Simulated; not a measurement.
# ScH2, a composed functional: a self-consistent calculation at fixed positions

Program: an electronic-structure code (development build), plane waves with its own PAW datasets. The cell is strained, with displaced atoms. It was generated, and needn't be a real material.

## Input

Lengths are in Å, energies in eV and positions fractional. Keys for the starting density, mixing and convergence are left out.

```yaml
crystal:
  lattice:
    - [-0.025757, 2.35582, 2.37795]
    - [2.422384, -0.081077, 2.43327]
    - [2.389449, 2.378206, -0.048142]
  atoms:
    - { symbol: Sc, position: [0.907456, 0.974998, 0.098813] }
    - { symbol: H, position: [0.192227, 0.278307, 0.33383] }
    - { symbol: H, position: [0.792807, 0.744738, 0.690407] }
kpoints:
  mp_grid: { grid: [4, 4, 4], shift: [0, 0, 0] }
magnetization:
  spin_polarized: false
scf:
  occupations: { method: fermi_dirac, width: 0.0517 }
hamiltonian:
  pseudopotentials: { kind: paw }
  xc: { exchange: pbe, correlation: pbe, exx: { coeff: 0.131 } }
basis:
  ecutwfc: 420
```

## Result

The hybrid ran on the mesh above. Its free energy and density were then corrected to a 6×6×6 mesh, by adding the change that a PBE run showed between the two meshes.

- Free energy: -2169.1655 eV per cell, -723.0552 eV per atom (its zero depends on the PAW datasets)
- Valence electrons: 13
- k-points at the start of the run: 36
- Spin: not polarised

Electrons near each atom are the smooth valence density's integral over a sphere (radii in Å: Sc 1.40, H 0.66). The spheres may overlap, only waves up to 11 Å⁻¹ are summed, and the values aren't ionic charges.

| Atom | Electrons |
|---|---|
| Sc 1 | 9.68 |
| H 2 | 0.70 |
| H 3 | 0.74 |

Long-wave Fourier components of the smooth valence density, as its integral over the cell times exp(-iG·r), in electrons:

| h k l | d, Å | Re | Im |
|---|---|---|---|
| 0 1 0 | 2.858 | 5.80 | 0.96 |
| 0 0 1 | 2.806 | 4.16 | -3.36 |
| 1 0 0 | 2.772 | 5.31 | 3.24 |
| 1 1 1 | 2.733 | 6.05 | 0.64 |
| 1 1 0 | 2.428 | 2.61 | 3.56 |
| 0 1 1 | 2.418 | 3.55 | -2.17 |
| 1 0 1 | 2.405 | 3.89 | -0.18 |
| 0 1 -1 | 1.746 | 3.10 | 2.28 |
| 1 -1 0 | 1.726 | 3.67 | 1.43 |
| 1 2 1 | 1.715 | 3.82 | 0.75 |
| 1 0 -1 | 1.712 | 1.72 | 3.02 |
| 1 1 2 | 1.685 | 3.28 | -1.56 |
| 2 1 1 | 1.673 | 3.07 | 1.95 |
| 1 2 0 | 1.484 | 1.41 | 1.82 |

This state isn't known to be the ground state.
